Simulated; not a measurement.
# Pt2In4, PBE: a self-consistent calculation at fixed positions

Program: an electronic-structure code (development build), plane waves with its own PAW datasets. The cell is strained, with displaced atoms. It was generated, and needn't be a real material.

## Input

Lengths are in Å, energies in eV and positions fractional. Keys for the starting density, mixing and convergence are left out.

```yaml
crystal:
  lattice:
    - [-3.170586, 0.021681, 3.16903]
    - [3.186651, -0.046128, 3.185094]
    - [-0.067808, 6.523481, -0.024447]
  atoms:
    - { symbol: Pt, position: [0.990795, 0.015313, 0.015507] }
    - { symbol: Pt, position: [0.483371, 0.51561, 0.505] }
    - { symbol: In, position: [0.002052, 0.518191, 0.246437] }
    - { symbol: In, position: [0.510409, 0.955154, 0.744729] }
    - { symbol: In, position: [0.998653, 0.502273, 0.75777] }
    - { symbol: In, position: [0.480042, 0.002732, 0.256389] }
kpoints:
  mp_grid: { grid: [4, 4, 3], shift: [0.0, 0.0, 0.0] }
magnetization:
  spin_polarized: false
scf:
  occupations: { method: fermi_dirac }
  lower_state_search: "off"
hamiltonian:
  pseudopotentials: { kind: paw }
  xc: pbe
basis:
  ecutwfc: 420
```

## Result

- Free energy: -47439.8466 eV per cell, -7906.6411 eV per atom (its zero depends on the PAW datasets)
- Energy extrapolated to zero smearing: -47439.8018 eV per cell
- Valence electrons: 88
- k-points at the start of the run: 26
- Spin: not polarised

Electrons near each atom are the smooth valence density's integral over a sphere (radii in Å: Pt 1.40, In 1.40). The spheres may overlap, only waves up to 11 Å⁻¹ are summed, and the values aren't ionic charges.

| Atom | Electrons |
|---|---|
| Pt 1 | 17.10 |
| Pt 2 | 17.15 |
| In 3 | 11.55 |
| In 4 | 11.57 |
| In 5 | 11.52 |
| In 6 | 11.54 |

Long-wave Fourier components of the smooth valence density, as its integral over the cell times exp(-iG·r), in electrons:

| h k l | d, Å | Re | Im |
|---|---|---|---|
| 0 0 1 | 6.522 | -0.09 | -1.07 |
| 0 1 0 | 4.505 | -0.33 | 3.87 |
| 1 0 0 | 4.483 | 0.15 | -1.30 |
| 0 1 -1 | 3.742 | 26.3 | -0.51 |
| 1 0 1 | 3.711 | 25.1 | 0.40 |
| 1 0 -1 | 3.678 | 28.4 | 3.82 |
| 0 1 1 | 3.672 | 22.2 | -4.60 |
| 0 0 2 | 3.261 | -9.03 | -2.48 |
| 1 -1 0 | 3.178 | -8.52 | 4.67 |
| 1 1 0 | 3.177 | -8.44 | -1.88 |
| 1 -1 1 | 2.881 | -3.94 | -0.97 |
| 1 1 -1 | 2.865 | -1.66 | 0.28 |
| 1 1 1 | 2.848 | 1.55 | -0.93 |
| 1 -1 -1 | 2.834 | 3.98 | -0.27 |

This state isn't known to be the ground state.
